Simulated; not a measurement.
# Fe2Cr4S8, r2SCAN: a self-consistent calculation at fixed positions

Program: an electronic-structure code (development build), plane waves with its own PAW datasets. The cell is a slab in vacuum. It was generated, and needn't be a real material.

## Input

Lengths are in Å, energies in eV and positions fractional. Keys for the starting density, mixing and convergence are left out.

```yaml
crystal:
  lattice:
    - [6.8214, 0.0, 0.0]
    - [-3.386954, -5.841152, 0.0]
    - [0.0, 0.0, 17.609369]
  atoms:
    - { symbol: Fe, position: [0.185, 0.860469, 0.160903] }
    - { symbol: Fe, position: [0.49376, 0.511964, 0.234743] }
    - { symbol: Cr, position: [0.633279, 0.810946, 0.036982] }
    - { symbol: Cr, position: [0.661804, 0.336708, 0.04197] }
    - { symbol: Cr, position: [0.868483, 0.153386, 0.191591] }
    - { symbol: Cr, position: [0.150094, 0.339799, 0.036042] }
    - { symbol: S, position: [0.626202, 0.817409, 0.280411] }
    - { symbol: S, position: [0.000967, 0.050809, 0.113753] }
    - { symbol: S, position: [0.514057, 0.538195, 0.097382] }
    - { symbol: S, position: [0.532711, 0.031723, 0.11854] }
    - { symbol: S, position: [0.656327, 0.330265, 0.278334] }
    - { symbol: S, position: [0.97803, 0.49301, 0.117201] }
    - { symbol: S, position: [0.117271, 0.350992, 0.276254] }
    - { symbol: S, position: [0.163937, 0.8551, 0.287121] }
kpoints:
  mp_grid: { grid: [3, 3, 1], shift: [0.0, 0.0, 0.0] }
magnetization:
  spin_polarized: false
scf:
  occupations: { method: methfessel_paxton, width: 0.0195 }
  lower_state_search: "off"
hamiltonian:
  pseudopotentials: { kind: paw }
  xc: r2scan
basis:
  ecutwfc: 500
```

## Result

- Free energy: -29738.3098 eV per cell, -2124.1650 eV per atom (its zero depends on the PAW datasets)
- Energy extrapolated to zero smearing: -29738.3095 eV per cell
- Valence electrons: 136
- k-points at the start of the run: 5
- Spin: not polarised

Electrons near each atom are the smooth valence density's integral over a sphere (radii in Å: Fe 1.40, Cr 1.40, S 1.32). The spheres may overlap, only waves up to 11 Å⁻¹ are summed, and the values aren't ionic charges.

| Atom | Electrons |
|---|---|
| Fe 1 | 15.81 |
| Fe 2 | 16.10 |
| Cr 3 | 13.59 |
| Cr 4 | 13.35 |
| Cr 5 | 14.05 |
| Cr 6 | 13.26 |
| S 7 | 5.39 |
| S 8 | 5.86 |
| S 9 | 5.88 |
| S 10 | 5.58 |
| S 11 | 5.15 |
| S 12 | 5.47 |
| S 13 | 5.26 |
| S 14 | 5.01 |

Long-wave Fourier components of the smooth valence density, as its integral over the cell times exp(-iG·r), in electrons:

| h k l | d, Å | Re | Im |
|---|---|---|---|
| 0 0 1 | 17.609 | 68.2 | -90.1 |
| 0 0 2 | 8.805 | -13.0 | -57.1 |
| 1 0 0 | 5.901 | -7.74 | 7.09 |
| 1 -1 0 | 5.880 | 7.45 | 14.6 |
| 0 0 3 | 5.870 | -1.00 | -7.21 |
| 0 1 0 | 5.841 | -6.96 | -8.85 |
| 1 0 1 | 5.595 | -2.07 | 10.3 |
| 1 0 -1 | 5.595 | -3.50 | 3.78 |
| 1 -1 1 | 5.577 | 7.58 | 5.82 |
| 1 -1 -1 | 5.577 | -3.91 | 15.1 |
| 0 1 1 | 5.544 | -5.13 | -5.96 |
| 0 1 -1 | 5.544 | -0.17 | -10.1 |
| 1 0 2 | 4.902 | -0.53 | 3.45 |
| 1 0 -2 | 4.902 | -2.74 | 11.8 |

This state isn't known to be the ground state.
